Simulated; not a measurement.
# Br2K2, r2SCAN: a self-consistent calculation at fixed positions

Program: an electronic-structure code (development build), plane waves with its own PAW datasets. The cell is a crystal's, with a point defect. It was generated, and needn't be a real material.

## Input

Lengths are in Å, energies in eV and positions fractional. Keys for the starting density, mixing and convergence are left out.

```yaml
crystal:
  lattice:
    - [-3.313709, -0.013968, 3.301567]
    - [3.393273, 0.00756, 3.381131]
    - [0.021528, 6.608951, -0.006408]
  atoms:
    - { symbol: Br, position: [0.995428, 0.002657, 0.951211] }
    - { symbol: K, position: [0.508335, 0.452033, 0.469898] }
    - { symbol: Br, position: [0.022099, 0.976919, 0.521812] }
    - { symbol: K, position: [0.495032, 0.481514, 0.995858] }
kpoints:
  mp_grid: { grid: [4, 4, 3], shift: [0.0, 0.5, 0.0] }
magnetization:
  spin_polarized: false
scf:
  occupations: { method: fermi_dirac }
  lower_state_search: "off"
hamiltonian:
  pseudopotentials: { kind: paw }
  xc: r2scan
basis:
  ecutwfc: 500
```

## Result

- Free energy: -8675.9993 eV per cell, -2168.9998 eV per atom (its zero depends on the PAW datasets)
- Energy extrapolated to zero smearing: -8675.9992 eV per cell
- Valence electrons: 32
- k-points at the start of the run: 24
- Spin: not polarised

Electrons near each atom are the smooth valence density's integral over a sphere (radii in Å: Br 1.40, K 1.40). The spheres may overlap, only waves up to 11 Å⁻¹ are summed, and the values aren't ionic charges.

| Atom | Electrons |
|---|---|
| Br 1 | 6.14 |
| K 2 | 7.80 |
| Br 3 | 6.14 |
| K 4 | 7.80 |

Long-wave Fourier components of the smooth valence density, as its integral over the cell times exp(-iG·r), in electrons:

| h k l | d, Å | Re | Im |
|---|---|---|---|
| 0 0 1 | 6.609 | -0.09 | 1.34 |
| 0 1 0 | 4.790 | -2.77 | -2.13 |
| 1 0 0 | 4.678 | -3.17 | -0.42 |
| 0 1 1 | 3.884 | -0.82 | 3.09 |
| 0 1 -1 | 3.873 | -0.07 | -2.34 |
| 1 0 -1 | 3.829 | -0.32 | -2.52 |
| 1 0 1 | 3.807 | -0.12 | 2.92 |
| 1 -1 0 | 3.353 | 17.5 | -3.18 |
| 1 1 0 | 3.341 | 17.7 | 2.21 |
| 0 0 2 | 3.304 | 16.8 | 3.39 |
| 1 -1 -1 | 2.998 | 0.65 | 1.82 |
| 1 1 -1 | 2.984 | -0.12 | -0.83 |
| 1 -1 1 | 2.982 | 0.13 | 2.60 |
| 1 1 1 | 2.979 | 0.29 | -0.08 |

This state isn't known to be the ground state.
